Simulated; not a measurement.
# Ba3Cr2O8, PBE: a self-consistent calculation at fixed positions

Program: an electronic-structure code (development build), plane waves with its own PAW datasets. The cell matches entry 2216715 of the Crystallography Open Database, at 0.992 times its volume per atom.

## Input

Lengths are in Å, energies in eV and positions fractional. Keys for the starting density, mixing and convergence are left out.

```yaml
crystal:
  lattice:
    - [5.729279, 0.0, 0.0]
    - [-2.86464, 4.961705, 0.0]
    - [-2.86464, 1.653902, 7.109921]
  atoms:
    - { symbol: Ba, position: [0.0, 0.0, 0.0] }
    - { symbol: Ba, position: [0.20592, 0.79408, 0.61776] }
    - { symbol: Ba, position: [0.79408, 0.20592, 0.38224] }
    - { symbol: Cr, position: [0.40704, 0.59296, 0.22112] }
    - { symbol: Cr, position: [0.59296, 0.40704, 0.77888] }
    - { symbol: O, position: [0.72703, 0.27297, 0.69613] }
    - { symbol: O, position: [0.72703, 0.75793, 0.69613] }
    - { symbol: O, position: [0.24207, 0.27297, 0.69613] }
    - { symbol: O, position: [0.27297, 0.72703, 0.30387] }
    - { symbol: O, position: [0.75793, 0.72703, 0.30387] }
    - { symbol: O, position: [0.27297, 0.24207, 0.30387] }
    - { symbol: O, position: [0.32872, 0.67128, 0.98616] }
    - { symbol: O, position: [0.67128, 0.32872, 0.01384] }
kpoints:
  mp_grid: { grid: [4, 4, 3], shift: [0.0, 0.0, 0.0] }
magnetization:
  spin_polarized: false
scf:
  occupations: { method: fermi_dirac }
  lower_state_search: "off"
hamiltonian:
  pseudopotentials: { kind: paw }
  xc: pbe
basis:
  ecutwfc: 420
```

## Result

- Free energy: -29156.4377 eV per cell, -2242.8029 eV per atom (its zero depends on the PAW datasets)
- Energy extrapolated to zero smearing: -29156.2538 eV per cell
- Valence electrons: 106
- k-points at the start of the run: 17
- Spin: not polarised

Electrons near each atom are the smooth valence density's integral over a sphere (radii in Å: Ba 1.40, Cr 1.40, O 0.95). The spheres may overlap, only waves up to 11 Å⁻¹ are summed, and the values aren't ionic charges.

| Atom | Electrons |
|---|---|
| Ba 1 | 7.36 |
| Ba 2 | 7.38 |
| Ba 3 | 7.38 |
| Cr 4 | 16.17 |
| Cr 5 | 16.17 |
| O 6 | 5.69 |
| O 7 | 5.69 |
| O 8 | 5.69 |
| O 9 | 5.69 |
| O 10 | 5.69 |
| O 11 | 5.69 |
| O 12 | 5.69 |
| O 13 | 5.69 |

Long-wave Fourier components of the smooth valence density, as its integral over the cell times exp(-iG·r), in electrons:

| h k l | d, Å | Re | Im |
|---|---|---|---|
| 0 0 1 | 7.110 | 0.78 | 0.00 |
| 0 1 0 | 4.833 | -17.3 | 0.00 |
| 1 -1 -1 | 4.833 | -17.3 | 0.00 |
| 1 0 0 | 4.833 | -17.3 | 0.00 |
| 0 1 1 | 4.499 | 9.61 | 0.00 |
| 1 0 -1 | 4.499 | 9.61 | 0.00 |
| 1 -1 0 | 4.499 | 9.61 | 0.00 |
| 0 1 -1 | 3.632 | -17.8 | 0.00 |
| 1 0 1 | 3.632 | -17.8 | 0.00 |
| 1 -1 -2 | 3.632 | -17.8 | 0.00 |
| 0 0 2 | 3.555 | -27.0 | 0.00 |
| 0 1 2 | 3.235 | 20.5 | 0.00 |
| 1 0 -2 | 3.235 | 20.5 | 0.00 |
| 1 -1 1 | 3.235 | 20.5 | 0.00 |

This state isn't known to be the ground state.
